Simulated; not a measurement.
# IrRb2F6, r2SCANh: a self-consistent calculation at fixed positions

Program: an electronic-structure code (development build), plane waves with its own PAW datasets. The cell matches entry 2216659 of the Crystallography Open Database, at 1.020 times its volume per atom.

## Input

Lengths are in Å, energies in eV and positions fractional. Keys for the starting density, mixing and convergence are left out.

```yaml
crystal:
  lattice:
    - [3.005221, 5.205195, 0.0]
    - [-3.005221, 5.205195, 0.0]
    - [0.0, 0.0, 4.824921]
  atoms:
    - { symbol: Ir, position: [0.0, 0.0, 0.5] }
    - { symbol: Rb, position: [0.6667, 0.6666, 0.20338] }
    - { symbol: Rb, position: [0.3333, 0.3334, 0.79662] }
    - { symbol: F, position: [0.15652, 0.15648, 0.2798] }
    - { symbol: F, position: [0.687, 0.15652, 0.2798] }
    - { symbol: F, position: [0.15648, 0.687, 0.2798] }
    - { symbol: F, position: [0.313, 0.84352, 0.7202] }
    - { symbol: F, position: [0.84352, 0.84348, 0.7202] }
    - { symbol: F, position: [0.84348, 0.313, 0.7202] }
kpoints:
  mp_grid: { grid: [2, 2, 2], shift: [0, 0, 0] }
magnetization:
  spin_polarized: false
scf:
  occupations: { method: fermi_dirac }
hamiltonian:
  pseudopotentials: { kind: paw }
  xc: r2scanh
basis:
  ecutwfc: 500
```

## Result

The hybrid ran on the mesh above. Its free energy and density were then corrected to a 4×4×4 mesh, by adding the change that an r2SCAN run showed between the two meshes.

- Free energy: -23364.3811 eV per cell, -2596.0423 eV per atom (its zero depends on the PAW datasets)
- Valence electrons: 77
- k-points at the start of the run: 6
- Spin: not polarised

Electrons near each atom are the smooth valence density's integral over a sphere (radii in Å: Ir 1.40, Rb 1.40, F 0.96). The spheres may overlap, only waves up to 11 Å⁻¹ are summed, and the values aren't ionic charges.

| Atom | Electrons |
|---|---|
| Ir 1 | 16.48 |
| Rb 2 | 7.44 |
| Rb 3 | 7.44 |
| F 4 | 6.75 |
| F 5 | 6.75 |
| F 6 | 6.75 |
| F 7 | 6.75 |
| F 8 | 6.75 |
| F 9 | 6.75 |

Long-wave Fourier components of the smooth valence density, as its integral over the cell times exp(-iG·r), in electrons:

| h k l | d, Å | Re | Im |
|---|---|---|---|
| 0 1 0 | 5.205 | 16.5 | 0.00 |
| 1 1 0 | 5.205 | 16.5 | 0.00 |
| 1 0 0 | 5.205 | 16.5 | 0.00 |
| 0 0 1 | 4.825 | -16.7 | 0.00 |
| 0 1 1 | 3.538 | -14.4 | 0.00 |
| 0 1 -1 | 3.538 | -13.8 | 0.00 |
| 1 0 1 | 3.538 | -14.4 | 0.00 |
| 1 0 -1 | 3.538 | -13.8 | 0.00 |
| 1 1 1 | 3.538 | -13.8 | 0.00 |
| 1 1 -1 | 3.538 | -14.4 | 0.00 |
| 1 2 0 | 3.005 | 7.42 | -0.01 |
| 1 -1 0 | 3.005 | 7.42 | -0.01 |
| 2 1 0 | 3.005 | 7.42 | 0.01 |
| 0 2 0 | 2.603 | -9.88 | 0.00 |

This state isn't known to be the ground state.
